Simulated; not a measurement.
# PaO2, PBE: a self-consistent calculation at fixed positions

Program: an electronic-structure code (development build), plane waves with its own PAW datasets. The cell matches entry 1539308 of the Crystallography Open Database, at 1.041 times its volume per atom.

## Input

Lengths are in Å, energies in eV and positions fractional. Keys for the starting density, mixing and convergence are left out.

```yaml
crystal:
  lattice:
    - [0.0, 2.796131, 2.796131]
    - [2.796131, 0.0, 2.796131]
    - [2.796131, 2.796131, 0.0]
  atoms:
    - { symbol: Pa, position: [0.0, 0.0, 0.0] }
    - { symbol: O, position: [0.25, 0.25, 0.25] }
    - { symbol: O, position: [0.75, 0.75, 0.75] }
kpoints:
  mp_grid: { grid: [6, 6, 6], shift: [0.0, 0.0, 0.0] }
magnetization:
  spin_polarized: false
scf:
  occupations: { method: fermi_dirac }
  lower_state_search: "off"
hamiltonian:
  pseudopotentials: { kind: paw }
  xc: pbe
basis:
  ecutwfc: 420
```

## Result

- Free energy: -14788.3403 eV per cell, -4929.4468 eV per atom (its zero depends on the PAW datasets)
- Energy extrapolated to zero smearing: -14788.2724 eV per cell
- Valence electrons: 25
- k-points at the start of the run: 16
- Spin: not polarised

Electrons near each atom are the smooth valence density's integral over a sphere (radii in Å: Pa 1.40, O 0.95). The spheres may overlap, only waves up to 11 Å⁻¹ are summed, and the values aren't ionic charges.

| Atom | Electrons |
|---|---|
| Pa 1 | 9.68 |
| O 2 | 5.70 |
| O 3 | 5.70 |

Long-wave Fourier components of the smooth valence density, as its integral over the cell times exp(-iG·r), in electrons:

| h k l | d, Å | Re | Im |
|---|---|---|---|
| 0 0 1 | 3.229 | 5.36 | 0.00 |
| 0 1 0 | 3.229 | 5.36 | 0.00 |
| 1 0 0 | 3.229 | 5.36 | 0.00 |
| 1 1 1 | 3.229 | 5.36 | 0.00 |
| 0 1 1 | 2.796 | -4.44 | 0.00 |
| 1 0 1 | 2.796 | -4.44 | 0.00 |
| 1 1 0 | 2.796 | -4.44 | 0.00 |
| 0 1 -1 | 1.977 | 7.61 | 0.00 |
| 1 0 -1 | 1.977 | 7.61 | 0.00 |
| 1 1 2 | 1.977 | 7.61 | 0.00 |
| 1 2 1 | 1.977 | 7.61 | 0.00 |
| 1 -1 0 | 1.977 | 7.61 | 0.00 |
| 2 1 1 | 1.977 | 7.61 | 0.00 |
| 0 1 2 | 1.686 | 0.74 | 0.00 |

This state isn't known to be the ground state.
